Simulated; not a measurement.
# Nd4Pd4P4, r2SCAN +U: a self-consistent calculation at fixed positions

Program: an electronic-structure code (development build), plane waves with its own PAW datasets. The cell matches entry 8103183 of the Crystallography Open Database, at 0.998 times its volume per atom.

## Input

Lengths are in Å, energies in eV and positions fractional. Keys for the starting density, mixing and convergence are left out.

```yaml
crystal:
  lattice:
    - [2.10165775, 3.64017516, 0.0]
    - [-2.10165775, 3.64017516, 7.64811543]
    - [4.2033155, 0.0, 7.64811543]
  atoms:
    - { symbol: Nd, position: [0.25, 0.75, 0.75], spin: 3.0 }
    - { symbol: Nd, position: [0.75, 0.25, 0.25], spin: -3.0 }
    - { symbol: Nd, position: [0.0, 0.0, 0.0], spin: 3.0 }
    - { symbol: Nd, position: [0.5, 0.5, 0.5], spin: -3.0 }
    - { symbol: Pd, position: [0.125, 0.2083, 0.5417], spin: 1.0 }
    - { symbol: Pd, position: [0.625, 0.7083, 0.0417], spin: -1.0 }
    - { symbol: Pd, position: [0.37505, 0.29165, 0.95835], spin: 1.0 }
    - { symbol: Pd, position: [0.87505, 0.79165, 0.45835], spin: -1.0 }
    - { symbol: P, position: [0.125, 0.5417, 0.2083] }
    - { symbol: P, position: [0.625, 0.0417, 0.7083] }
    - { symbol: P, position: [0.37495, 0.95835, 0.29165] }
    - { symbol: P, position: [0.87495, 0.45835, 0.79165] }
kpoints:
  mp_grid: { grid: [5, 3, 3], shift: [0.0, 0.0, 0.0] }
magnetization:
  spin_polarized: true
scf:
  occupations: { method: fermi_dirac }
hamiltonian:
  pseudopotentials: { kind: paw }
  xc: r2scan
  hubbard:
    projectors: all-electron-ortho-atomic
    sites:
      - { species: Nd, l: f, u_eff: 7.22 }
      - { species: Pd, l: d, u_eff: 1.03 }
total_charge: 1
basis:
  ecutwfc: 500
```

## Result

- Free energy: -60389.1261 eV per cell, -5032.4272 eV per atom (its zero depends on the PAW datasets)
- Energy extrapolated to zero smearing: -60389.0856 eV per cell
- Valence electrons: 147
- k-points at the start of the run: 23
- Spin: collinear
- Total spin moment of the cell: about 0.0 μB

Electrons near each atom are the smooth valence density's integral over a sphere (radii in Å: Nd 1.40, Pd 1.40, P 1.39). The spheres may overlap, only waves up to 11 Å⁻¹ are summed, and the values aren't ionic charges. The spin moments are the program's own, from other spheres that don't overlap.

| Atom | Electrons | Spin moment, μB |
|---|---|---|
| Nd 1 | 11.38 | 3.03 |
| Nd 2 | 11.38 | -3.03 |
| Nd 3 | 11.38 | 3.03 |
| Nd 4 | 11.38 | -3.03 |
| Pd 5 | 17.59 | 0.00 |
| Pd 6 | 17.59 | 0.00 |
| Pd 7 | 17.59 | 0.00 |
| Pd 8 | 17.59 | 0.00 |
| P 9 | 4.78 | 0.01 |
| P 10 | 4.78 | -0.01 |
| P 11 | 4.78 | 0.00 |
| P 12 | 4.78 | 0.00 |

Long-wave Fourier components of the smooth valence density, as its integral over the cell times exp(-iG·r), in electrons:

| h k l | d, Å | Re | Im |
|---|---|---|---|
| 0 2 2 | 3.824 | -32.1 | 0.00 |
| 0 1 -1 | 3.640 | 0.11 | -0.01 |
| 1 0 1 | 3.640 | 0.12 | 0.01 |
| 1 1 0 | 3.640 | 0.14 | 0.00 |
| 0 0 2 | 3.287 | 35.8 | -0.02 |
| 0 2 0 | 3.287 | -35.8 | -0.02 |
| 1 1 2 | 3.287 | -35.7 | 0.02 |
| 1 -1 0 | 3.287 | 35.7 | -0.02 |
| 1 0 -1 | 3.287 | -35.8 | 0.00 |
| 1 2 1 | 3.287 | 35.8 | 0.00 |
| 0 1 3 | 2.637 | 44.9 | -0.01 |
| 0 3 1 | 2.637 | 44.9 | 0.01 |
| 1 2 3 | 2.637 | 45.0 | -0.01 |
| 1 -2 -1 | 2.637 | 45.0 | -0.01 |

This state isn't known to be the ground state. An open f shell has many self-consistent states, and a run often ends in a higher one.
